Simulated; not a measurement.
# NbH2, a composed functional: a self-consistent calculation at fixed positions

Program: an electronic-structure code (development build), plane waves with its own PAW datasets. The cell is disordered. It was generated, and needn't be a real material.

## Input

Lengths are in Å, energies in eV and positions fractional. Keys for the starting density, mixing and convergence are left out.

```yaml
crystal:
  lattice:
    - [2.772803, 0.611168, -0.521416]
    - [0.044879, 3.115992, 0.140675]
    - [-0.407183, 0.683792, 3.001974]
  atoms:
    - { symbol: Nb, position: [0.957414, 0.73476, 0.554705] }
    - { symbol: H, position: [0.525499, 0.395133, 0.20828] }
    - { symbol: H, position: [0.6019, 0.221119, 0.768394] }
kpoints:
  mp_grid: { grid: [7, 6, 6], shift: [0.5, 0.0, 0.0] }
magnetization:
  spin_polarized: false
scf:
  occupations: { method: fermi_dirac, width: 0.014 }
  lower_state_search: "off"
hamiltonian:
  pseudopotentials: { kind: paw }
  xc: { exchange: r2scan, correlation: pbesol }
basis:
  ecutwfc: 500
```

## Result

- Free energy: -4602.2753 eV per cell, -1534.0918 eV per atom (its zero depends on the PAW datasets)
- Energy extrapolated to zero smearing: -4602.2750 eV per cell
- Valence electrons: 15
- k-points at the start of the run: 128
- Spin: not polarised

Electrons near each atom are the smooth valence density's integral over a sphere (radii in Å: Nb 1.40, H 0.66). The spheres may overlap, only waves up to 11 Å⁻¹ are summed, and the values aren't ionic charges.

| Atom | Electrons |
|---|---|
| Nb 1 | 11.38 |
| H 2 | 0.69 |
| H 3 | 0.70 |

Long-wave Fourier components of the smooth valence density, as its integral over the cell times exp(-iG·r), in electrons:

| h k l | d, Å | Re | Im |
|---|---|---|---|
| 0 1 0 | 2.869 | -0.99 | 5.38 |
| 0 0 1 | 2.830 | -5.74 | 2.16 |
| 1 0 0 | 2.660 | 4.50 | 1.99 |
| 0 1 1 | 2.471 | -1.18 | -4.73 |
| 1 0 -1 | 2.366 | -3.96 | -2.88 |
| 1 1 0 | 2.336 | -1.00 | 5.19 |
| 1 -1 -1 | 1.835 | -1.41 | 3.08 |
| 1 1 -1 | 1.816 | 2.23 | -2.03 |
| 1 1 1 | 1.787 | -0.02 | -2.92 |
| 0 1 -1 | 1.743 | 1.00 | -2.99 |
| 1 -1 0 | 1.709 | 0.42 | -3.04 |
| 1 0 1 | 1.681 | -2.78 | 0.25 |
| 0 2 1 | 1.498 | 2.19 | -0.51 |
| 0 1 2 | 1.481 | 1.09 | 1.99 |

This state isn't known to be the ground state.
